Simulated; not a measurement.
# Si4Ir4La2, PBE: a self-consistent calculation at fixed positions

Program: an electronic-structure code (development build), plane waves with its own PAW datasets. The cell is strained, with displaced atoms. It was generated, and needn't be a real material.

## Input

Lengths are in Å, energies in eV and positions fractional. Keys for the starting density, mixing and convergence are left out.

```yaml
crystal:
  lattice:
    - [-2.098316, 2.097848, 5.125403]
    - [4.149505, -0.025943, -0.008463]
    - [-0.051886, 8.240891, 0.039396]
  atoms:
    - { symbol: Si, position: [0.733816, 0.392023, 0.335039] }
    - { symbol: Si, position: [0.72399, 0.378845, 0.82929] }
    - { symbol: Si, position: [0.179723, 0.617807, 0.220046] }
    - { symbol: Si, position: [0.259998, 0.733771, 0.699043] }
    - { symbol: Ir, position: [0.491325, 0.219178, 0.61355] }
    - { symbol: Ir, position: [0.487346, 0.178103, 0.127271] }
    - { symbol: Ir, position: [0.524492, 0.77644, 0.856128] }
    - { symbol: Ir, position: [0.536491, 0.780859, 0.38685] }
    - { symbol: La, position: [0.002897, 0.971718, 0.999096] }
    - { symbol: La, position: [0.049417, 0.037698, 0.505529] }
kpoints:
  mp_grid: { grid: [4, 5, 3], shift: [0.0, 0.5, 0.5] }
magnetization:
  spin_polarized: false
scf:
  occupations: { method: fermi_dirac }
  lower_state_search: "off"
hamiltonian:
  pseudopotentials: { kind: paw }
  xc: pbe
basis:
  ecutwfc: 420
```

## Result

- Free energy: -62789.6714 eV per cell, -6278.9671 eV per atom (its zero depends on the PAW datasets)
- Energy extrapolated to zero smearing: -62789.5996 eV per cell
- Valence electrons: 106
- k-points at the start of the run: 31
- Spin: not polarised

Electrons near each atom are the smooth valence density's integral over a sphere (radii in Å: Si 1.40, Ir 1.40, La 1.40). The spheres may overlap, only waves up to 11 Å⁻¹ are summed, and the values aren't ionic charges.

| Atom | Electrons |
|---|---|
| Si 1 | 4.49 |
| Si 2 | 4.07 |
| Si 3 | 3.70 |
| Si 4 | 4.90 |
| Ir 5 | 16.70 |
| Ir 6 | 16.14 |
| Ir 7 | 16.25 |
| Ir 8 | 16.29 |
| La 9 | 8.31 |
| La 10 | 8.36 |

Long-wave Fourier components of the smooth valence density, as its integral over the cell times exp(-iG·r), in electrons:

| h k l | d, Å | Re | Im |
|---|---|---|---|
| 0 0 1 | 7.617 | -3.61 | 1.39 |
| 1 0 1 | 5.276 | 3.53 | -1.08 |
| 1 0 0 | 5.111 | -40.5 | 1.24 |
| 1 -1 0 | 3.850 | -0.10 | -2.74 |
| 0 1 0 | 3.839 | 19.0 | 1.43 |
| 1 0 2 | 3.834 | -0.77 | -0.96 |
| 0 0 2 | 3.809 | 6.64 | 0.69 |
| 1 -1 1 | 3.670 | -3.42 | 0.72 |
| 1 0 -1 | 3.649 | 2.33 | 2.38 |
| 0 1 1 | 3.629 | -0.69 | 0.91 |
| 0 1 -1 | 3.257 | 2.96 | 2.24 |
| 1 -1 -1 | 3.242 | -0.54 | -2.47 |
| 1 -1 2 | 2.942 | -26.3 | 2.28 |
| 0 1 2 | 2.905 | -25.9 | -6.99 |

This state isn't known to be the ground state.
